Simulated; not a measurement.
# Br2Li2O4H8, PBE: a self-consistent calculation at fixed positions

Program: an electronic-structure code (development build), plane waves with its own PAW datasets. The cell is disordered. It was generated, and needn't be a real material.

## Input

Lengths are in Å, energies in eV and positions fractional. Keys for the starting density, mixing and convergence are left out.

```yaml
crystal:
  lattice:
    - [6.062934, -1.458624, -1.111339]
    - [-0.864401, 6.164535, -0.019424]
    - [-0.324105, -0.494618, 5.404529]
  atoms:
    - { symbol: Br, position: [0.535733, 0.62104, 0.736595] }
    - { symbol: Br, position: [0.029469, 0.138678, 0.688756] }
    - { symbol: Li, position: [0.668175, 0.430548, 0.21457] }
    - { symbol: Li, position: [0.195105, 0.520925, 0.204893] }
    - { symbol: O, position: [0.625139, 0.058584, 0.794056] }
    - { symbol: O, position: [0.078181, 0.888033, 0.046039] }
    - { symbol: O, position: [0.8329, 0.420692, 0.802135] }
    - { symbol: O, position: [0.342324, 0.215186, 0.434659] }
    - { symbol: H, position: [0.968644, 0.79157, 0.436592] }
    - { symbol: H, position: [0.223875, 0.894053, 0.395619] }
    - { symbol: H, position: [0.754359, 0.845486, 0.277407] }
    - { symbol: H, position: [0.636883, 0.023931, 0.135502] }
    - { symbol: H, position: [0.995642, 0.59122, 0.588661] }
    - { symbol: H, position: [0.375387, 0.104604, 0.88572] }
    - { symbol: H, position: [0.511983, 0.875631, 0.452749] }
    - { symbol: H, position: [0.682975, 0.179571, 0.50644] }
kpoints:
  mp_grid: { grid: [3, 3, 4], shift: [0.5, 0.0, 0.0] }
magnetization:
  spin_polarized: false
scf:
  occupations: { method: fermi_dirac }
  lower_state_search: "off"
hamiltonian:
  pseudopotentials: { kind: paw }
  xc: pbe
basis:
  ecutwfc: 420
```

## Result

- Free energy: -8348.5811 eV per cell, -521.7863 eV per atom (its zero depends on the PAW datasets)
- Energy extrapolated to zero smearing: -8348.4528 eV per cell
- Valence electrons: 52
- k-points at the start of the run: 19
- Spin: not polarised

Electrons near each atom are the smooth valence density's integral over a sphere (radii in Å: Br 1.40, Li 1.40, O 0.95, H 0.66). The spheres may overlap, only waves up to 11 Å⁻¹ are summed, and the values aren't ionic charges.

| Atom | Electrons |
|---|---|
| Br 1 | 5.81 |
| Br 2 | 5.79 |
| Li 3 | 2.31 |
| Li 4 | 2.23 |
| O 5 | 5.24 |
| O 6 | 5.20 |
| O 7 | 5.26 |
| O 8 | 5.26 |
| H 9 | 0.48 |
| H 10 | 0.41 |
| H 11 | 0.46 |
| H 12 | 0.43 |
| H 13 | 0.44 |
| H 14 | 0.39 |
| H 15 | 0.42 |
| H 16 | 0.39 |

Long-wave Fourier components of the smooth valence density, as its integral over the cell times exp(-iG·r), in electrons:

| h k l | d, Å | Re | Im |
|---|---|---|---|
| 0 1 0 | 5.715 | 3.96 | -5.76 |
| 1 0 0 | 5.706 | -0.02 | 2.55 |
| 0 0 1 | 5.232 | -0.39 | 10.7 |
| 1 -1 0 | 5.163 | 1.74 | -5.20 |
| 1 0 -1 | 4.478 | 14.0 | 4.73 |
| 0 1 -1 | 4.250 | -3.01 | 5.39 |
| 1 -1 -1 | 3.822 | 1.20 | 1.85 |
| 0 1 1 | 3.559 | 4.42 | 5.69 |
| 1 -1 1 | 3.544 | -9.96 | -5.71 |
| 1 0 1 | 3.438 | -4.24 | 2.54 |
| 1 1 0 | 3.427 | 1.17 | -1.32 |
| 1 1 -1 | 3.288 | -0.96 | -0.49 |
| 1 -2 0 | 3.078 | 2.67 | -1.37 |
| 2 -1 0 | 3.074 | -1.31 | -12.1 |

This state isn't known to be the ground state.
